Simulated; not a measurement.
# KRh2P2, PBE0: a self-consistent calculation at fixed positions

Program: an electronic-structure code (development build), plane waves with its own PAW datasets. The cell is strained, with displaced atoms. It was generated, and needn't be a real material.

## Input

Lengths are in Å, energies in eV and positions fractional. Keys for the starting density, mixing and convergence are left out.

```yaml
crystal:
  lattice:
    - [-0.077816, 4.001065, 0.121061]
    - [3.770916, -0.077816, -0.026919]
    - [1.891551, 1.759242, -6.591465]
  atoms:
    - { symbol: K, position: [0.996945, 0.004582, 0.044362] }
    - { symbol: Rh, position: [0.721919, 0.296103, 0.492827], spin: 1.0 }
    - { symbol: Rh, position: [0.190604, 0.806722, 0.508658], spin: 1.0 }
    - { symbol: P, position: [0.415514, 0.32441, 0.293559] }
    - { symbol: P, position: [0.589165, 0.617039, 0.72357] }
kpoints:
  mp_grid: { grid: [5, 5, 3], shift: [0, 0, 0] }
magnetization:
  spin_polarized: true
scf:
  occupations: { method: gaussian, width: 0.071 }
hamiltonian:
  pseudopotentials: { kind: paw }
  xc: pbe0
basis:
  ecutwfc: 420
```

## Result

- Free energy: -15862.1685 eV per cell, -3172.4337 eV per atom (its zero depends on the PAW datasets)
- Energy extrapolated to zero smearing: -15862.1682 eV per cell
- Valence electrons: 53
- k-points at the start of the run: 38
- Spin: collinear, with every site's spin moment under 0.01 μB

Electrons near each atom are the smooth valence density's integral over a sphere (radii in Å: K 1.40, Rh 1.40, P 1.39). The spheres may overlap, only waves up to 11 Å⁻¹ are summed, and the values aren't ionic charges.

| Atom | Electrons |
|---|---|
| K 1 | 7.88 |
| Rh 2 | 16.73 |
| Rh 3 | 16.56 |
| P 4 | 5.28 |
| P 5 | 4.62 |

Long-wave Fourier components of the smooth valence density, as its integral over the cell times exp(-iG·r), in electrons:

| h k l | d, Å | Re | Im |
|---|---|---|---|
| 0 0 1 | 6.629 | -25.0 | -1.88 |
| 1 0 0 | 3.889 | 3.88 | 0.82 |
| 1 0 1 | 3.761 | 3.01 | -1.75 |
| 0 1 1 | 3.636 | 0.46 | -1.50 |
| 0 1 0 | 3.613 | 3.70 | -0.97 |
| 0 0 2 | 3.314 | 23.7 | -2.62 |
| 1 0 -1 | 3.056 | 4.30 | 0.73 |
| 0 1 2 | 2.885 | 9.34 | -3.37 |
| 1 0 2 | 2.878 | 7.13 | -2.87 |
| 0 1 -1 | 2.850 | 7.54 | 1.72 |
| 1 -1 0 | 2.796 | -9.00 | -11.7 |
| 1 1 1 | 2.688 | -12.5 | 0.03 |
| 1 -1 -1 | 2.625 | 19.9 | 12.0 |
| 1 -1 1 | 2.530 | 17.9 | 9.59 |

This state isn't known to be the ground state.
